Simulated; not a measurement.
# SrAu5, PBE: a self-consistent calculation at fixed positions

Program: an electronic-structure code (development build), plane waves with its own PAW datasets. The cell is strained, with displaced atoms. It was generated, and needn't be a real material.

## Input

Lengths are in Å, energies in eV and positions fractional. Keys for the starting density, mixing and convergence are left out.

```yaml
crystal:
  lattice:
    - [2.552793, 4.69069, -0.172679]
    - [-2.775804, 4.819446, -0.171917]
    - [-0.000625, -0.163207, 4.516353]
  atoms:
    - { symbol: Sr, position: [0.018353, 0.010784, 0.989837] }
    - { symbol: Au, position: [0.308281, 0.308279, 0.033678] }
    - { symbol: Au, position: [0.668417, 0.670486, 0.968846] }
    - { symbol: Au, position: [0.51916, 0.480483, 0.44531] }
    - { symbol: Au, position: [0.483944, 0.983946, 0.499774] }
    - { symbol: Au, position: [0.971484, 0.542388, 0.513273] }
kpoints:
  mp_grid: { grid: [4, 4, 4], shift: [0.5, 0.5, 0.5] }
magnetization:
  spin_polarized: false
scf:
  occupations: { method: gaussian, width: 0.0277 }
  lower_state_search: "off"
hamiltonian:
  pseudopotentials: { kind: paw }
  xc: pbe
basis:
  ecutwfc: 420
```

## Result

- Free energy: -69291.4170 eV per cell, -11548.5695 eV per atom (its zero depends on the PAW datasets)
- Energy extrapolated to zero smearing: -69291.4165 eV per cell
- Valence electrons: 105
- k-points at the start of the run: 32
- Spin: not polarised

Electrons near each atom are the smooth valence density's integral over a sphere (radii in Å: Sr 1.40, Au 1.40). The spheres may overlap, only waves up to 11 Å⁻¹ are summed, and the values aren't ionic charges.

| Atom | Electrons |
|---|---|
| Sr 1 | 8.13 |
| Au 2 | 18.10 |
| Au 3 | 18.12 |
| Au 4 | 18.08 |
| Au 5 | 18.14 |
| Au 6 | 18.20 |

Long-wave Fourier components of the smooth valence density, as the integral over the cell of the density times exp(-iG·r), in electrons:

| h k l | d, Å | Re | Im |
|---|---|---|---|
| 1 1 0 | 4.742 | -28.0 | -5.76 |
| 0 1 0 | 4.740 | -20.9 | 2.38 |
| 1 0 0 | 4.551 | -21.5 | 1.25 |
| 0 0 1 | 4.508 | -8.08 | -3.67 |
| 1 1 -1 | 3.392 | -1.55 | 2.56 |
| 0 1 -1 | 3.323 | 11.6 | -7.48 |
| 1 0 -1 | 3.264 | 10.7 | -9.03 |
| 0 1 1 | 3.213 | 0.67 | -0.83 |
| 1 1 1 | 3.155 | 5.82 | -5.91 |
| 1 0 1 | 3.145 | 2.17 | 1.57 |
| 1 2 0 | 2.777 | 13.5 | -5.08 |
| 2 1 0 | 2.663 | 12.5 | 6.50 |
| 1 -1 0 | 2.662 | 15.0 | -7.05 |
| 1 2 -1 | 2.433 | 28.7 | 5.75 |

This state isn't known to be the ground state.
